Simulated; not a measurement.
# B2O6Ba2Na2, r2SCAN: a self-consistent calculation at fixed positions

Program: an electronic-structure code (development build), plane waves with its own PAW datasets. The cell is strained, with displaced atoms. It was generated, and needn't be a real material.

## Input

Lengths are in Å, energies in eV and positions fractional. Keys for the starting density, mixing and convergence are left out.

```yaml
crystal:
  lattice:
    - [4.654633, 2.665452, 0.015308]
    - [4.783229, -2.886546, -0.123269]
    - [1.016837, -0.174162, -6.329063]
  atoms:
    - { symbol: B, position: [0.820156, 0.844934, 0.781542] }
    - { symbol: B, position: [0.168563, 0.165416, 0.2437] }
    - { symbol: O, position: [0.695376, 0.711644, 0.68639] }
    - { symbol: O, position: [0.300972, 0.305908, 0.315594] }
    - { symbol: Ba, position: [0.165347, 0.170847, 0.733088] }
    - { symbol: Ba, position: [0.810686, 0.857287, 0.248929] }
    - { symbol: O, position: [0.685011, 0.092888, 0.812708] }
    - { symbol: O, position: [0.879317, 0.322991, 0.197885] }
    - { symbol: O, position: [0.306844, 0.901707, 0.209167] }
    - { symbol: O, position: [0.094911, 0.694407, 0.78235] }
    - { symbol: Na, position: [0.495031, 0.493091, 0.004247] }
    - { symbol: Na, position: [0.525334, 0.49272, 0.501723] }
kpoints:
  mp_grid: { grid: [4, 4, 3], shift: [0.0, 0.0, 0.5] }
magnetization:
  spin_polarized: false
scf:
  occupations: { method: fermi_dirac, width: 0.0407 }
  lower_state_search: "off"
hamiltonian:
  pseudopotentials: { kind: paw }
  xc: r2scan
basis:
  ecutwfc: 500
```

## Result

- Free energy: -18646.7475 eV per cell, -1553.8956 eV per atom (its zero depends on the PAW datasets)
- Energy extrapolated to zero smearing: -18646.7475 eV per cell
- Valence electrons: 80
- k-points at the start of the run: 26
- Spin: not polarised

Electrons near each atom are the smooth valence density's integral over a sphere (radii in Å: B 1.15, O 0.95, Ba 1.40, Na 1.40). The spheres may overlap, only waves up to 11 Å⁻¹ are summed, and the values aren't ionic charges.

| Atom | Electrons |
|---|---|
| B 1 | 6.13 |
| B 2 | 5.26 |
| O 3 | 5.83 |
| O 4 | 5.83 |
| Ba 5 | 7.38 |
| Ba 6 | 7.39 |
| O 7 | 6.01 |
| O 8 | 5.86 |
| O 9 | 5.92 |
| O 10 | 5.95 |
| Na 11 | 8.41 |
| Na 12 | 8.32 |

Long-wave Fourier components of the smooth valence density, as its integral over the cell times exp(-iG·r), in electrons:

| h k l | d, Å | Re | Im |
|---|---|---|---|
| 0 0 1 | 6.311 | 2.00 | -0.23 |
| 0 1 0 | 4.842 | -4.98 | -0.71 |
| 1 0 0 | 4.683 | -7.33 | 2.01 |
| 1 1 0 | 4.648 | 3.64 | 0.34 |
| 0 1 1 | 4.108 | -4.23 | 0.09 |
| 1 1 1 | 4.085 | -2.47 | 0.90 |
| 1 0 1 | 3.843 | -3.75 | 1.63 |
| 1 0 -1 | 3.684 | 7.94 | -0.47 |
| 0 1 -1 | 3.622 | 10.2 | -0.52 |
| 1 1 -1 | 3.474 | 12.7 | 2.99 |
| 0 0 2 | 3.156 | -18.7 | -0.85 |
| 1 1 2 | 2.843 | 4.14 | -0.93 |
| 0 1 2 | 2.816 | -14.3 | -0.21 |
| 1 -1 0 | 2.771 | 14.2 | -0.84 |

This state isn't known to be the ground state.
